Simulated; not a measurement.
# Y2Mn2O6, a composed functional: a self-consistent calculation at fixed positions

Program: an electronic-structure code (development build), plane waves with its own PAW datasets. The cell is strained, with displaced atoms. It was generated, and needn't be a real material.

## Input

Lengths are in Å, energies in eV and positions fractional. Keys for the starting density, mixing and convergence are left out.

```yaml
crystal:
  lattice:
    - [1.820524, 3.170674, -0.005846]
    - [-3.615964, -0.014488, 0.00838]
    - [-0.02621, -0.005979, 11.399584]
  atoms:
    - { symbol: "Y", position: [0.995181, 0.995708, 0.999631] }
    - { symbol: "Y", position: [0.006171, 0.006294, 0.501907] }
    - { symbol: Mn, position: [0.670604, 0.334844, 0.25738] }
    - { symbol: Mn, position: [0.335101, 0.673853, 0.754381] }
    - { symbol: O, position: [0.985824, 0.981568, 0.247861] }
    - { symbol: O, position: [0.990119, 0.992811, 0.747809] }
    - { symbol: O, position: [0.691645, 0.34928, 0.086862] }
    - { symbol: O, position: [0.340362, 0.644856, 0.591994] }
    - { symbol: O, position: [0.672765, 0.349613, 0.410695] }
    - { symbol: O, position: [0.350804, 0.659079, 0.910062] }
kpoints:
  mp_grid: { grid: [6, 6, 2], shift: [0.5, 0.5, 0.5] }
magnetization:
  spin_polarized: false
scf:
  occupations: { method: fermi_dirac }
  lower_state_search: "off"
hamiltonian:
  pseudopotentials: { kind: paw }
  xc: { exchange: r2scan, correlation: pbesol }
basis:
  ecutwfc: 500
```

## Result

- Free energy: -18976.7069 eV per cell, -1897.6707 eV per atom (its zero depends on the PAW datasets)
- Energy extrapolated to zero smearing: -18976.6318 eV per cell
- Valence electrons: 88
- k-points at the start of the run: 36
- Spin: not polarised

Electrons near each atom are the smooth valence density's integral over a sphere (radii in Å: Y 1.40, Mn 1.40, O 0.95). The spheres may overlap, only waves up to 11 Å⁻¹ are summed, and the values aren't ionic charges.

| Atom | Electrons |
|---|---|
| Y 1 | 8.87 |
| Y 2 | 8.84 |
| Mn 3 | 15.09 |
| Mn 4 | 15.15 |
| O 5 | 5.63 |
| O 6 | 5.63 |
| O 7 | 5.79 |
| O 8 | 5.81 |
| O 9 | 5.85 |
| O 10 | 5.84 |

Long-wave Fourier components of the smooth valence density, as its integral over the cell times exp(-iG·r), in electrons:

| h k l | d, Å | Re | Im |
|---|---|---|---|
| 0 0 1 | 11.399 | -0.16 | 0.34 |
| 0 0 2 | 5.700 | -10.8 | 1.34 |
| 0 0 3 | 3.800 | 1.10 | 0.14 |
| 1 0 0 | 3.163 | 0.75 | 1.65 |
| 1 -1 0 | 3.150 | 1.46 | 0.55 |
| 0 1 0 | 3.129 | -0.88 | 0.99 |
| 1 0 -1 | 3.049 | -26.5 | 1.13 |
| 1 0 1 | 3.047 | 27.0 | -0.99 |
| 1 -1 -1 | 3.040 | 26.3 | 0.26 |
| 1 -1 1 | 3.033 | -27.2 | 1.43 |
| 0 1 1 | 3.020 | -25.3 | 1.74 |
| 0 1 -1 | 3.014 | 26.0 | 0.64 |
| 0 0 4 | 2.850 | 27.2 | -2.61 |
| 1 0 -2 | 2.767 | 7.36 | 1.33 |

This state isn't known to be the ground state.
